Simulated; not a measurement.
# Cs2Y2Cd2Se6, PBE: a self-consistent calculation at fixed positions

Program: an electronic-structure code (development build), plane waves with its own PAW datasets. The cell is strained, with displaced atoms. It was generated, and needn't be a real material.

## Input

Lengths are in Å, energies in eV and positions fractional. Keys for the starting density, mixing and convergence are left out.

```yaml
crystal:
  lattice:
    - [4.334419, 0.0038, -0.001911]
    - [2.160119, -8.090406, 0.004316]
    - [0.004989, 0.007375, -11.313087]
  atoms:
    - { symbol: Cs, position: [0.682816, 0.549544, 0.758551] }
    - { symbol: Cs, position: [0.270845, 0.488535, 0.245923] }
    - { symbol: "Y", position: [0.899917, 0.037542, 0.008813] }
    - { symbol: "Y", position: [0.006982, 0.989492, 0.505588] }
    - { symbol: Cd, position: [0.474334, 0.084773, 0.731667] }
    - { symbol: Cd, position: [0.504789, 0.93034, 0.266145] }
    - { symbol: Se, position: [0.406122, 0.275309, 0.931489] }
    - { symbol: Se, position: [0.617404, 0.755937, 0.446766] }
    - { symbol: Se, position: [0.672151, 0.766494, 0.043292] }
    - { symbol: Se, position: [0.392425, 0.237371, 0.538295] }
    - { symbol: Se, position: [0.041667, 0.891471, 0.739815] }
    - { symbol: Se, position: [0.903263, 0.135864, 0.251611] }
kpoints:
  mp_grid: { grid: [4, 3, 2], shift: [0.5, 0.5, 0.0] }
magnetization:
  spin_polarized: false
scf:
  occupations: { method: fermi_dirac }
  lower_state_search: "off"
hamiltonian:
  pseudopotentials: { kind: paw }
  xc: pbe
basis:
  ecutwfc: 420
```

## Result

- Free energy: -68377.8763 eV per cell, -5698.1564 eV per atom (its zero depends on the PAW datasets)
- Energy extrapolated to zero smearing: -68377.8763 eV per cell
- Valence electrons: 176
- k-points at the start of the run: 12
- Spin: not polarised

Electrons near each atom are the smooth valence density's integral over a sphere (radii in Å: Cs 1.40, Y 1.40, Cd 1.40, Se 1.40). The spheres may overlap, only waves up to 11 Å⁻¹ are summed, and the values aren't ionic charges.

| Atom | Electrons |
|---|---|
| Cs 1 | 6.69 |
| Cs 2 | 6.69 |
| Y 3 | 8.78 |
| Y 4 | 8.75 |
| Cd 5 | 18.82 |
| Cd 6 | 18.76 |
| Se 7 | 15.05 |
| Se 8 | 15.08 |
| Se 9 | 14.98 |
| Se 10 | 15.05 |
| Se 11 | 15.11 |
| Se 12 | 15.05 |

Long-wave Fourier components of the smooth valence density, as its integral over the cell times exp(-iG·r), in electrons:

| h k l | d, Å | Re | Im |
|---|---|---|---|
| 0 0 1 | 11.313 | -5.34 | 0.65 |
| 0 1 0 | 8.092 | 59.9 | -3.13 |
| 0 1 -1 | 6.586 | -19.5 | -1.24 |
| 0 1 1 | 6.578 | 4.74 | -1.70 |
| 0 0 2 | 5.657 | -12.9 | 2.47 |
| 0 1 -2 | 4.639 | -21.5 | 7.58 |
| 0 1 2 | 4.633 | -21.3 | -3.62 |
| 1 0 0 | 4.189 | -35.2 | 10.4 |
| 1 1 0 | 4.185 | -26.3 | 11.7 |
| 0 2 0 | 4.046 | -10.3 | -0.52 |
| 1 0 1 | 3.930 | 19.8 | 7.39 |
| 1 0 -1 | 3.927 | -11.4 | 10.2 |
| 1 1 1 | 3.926 | -19.5 | 8.51 |
| 1 1 -1 | 3.924 | 24.4 | 6.50 |

This state isn't known to be the ground state.
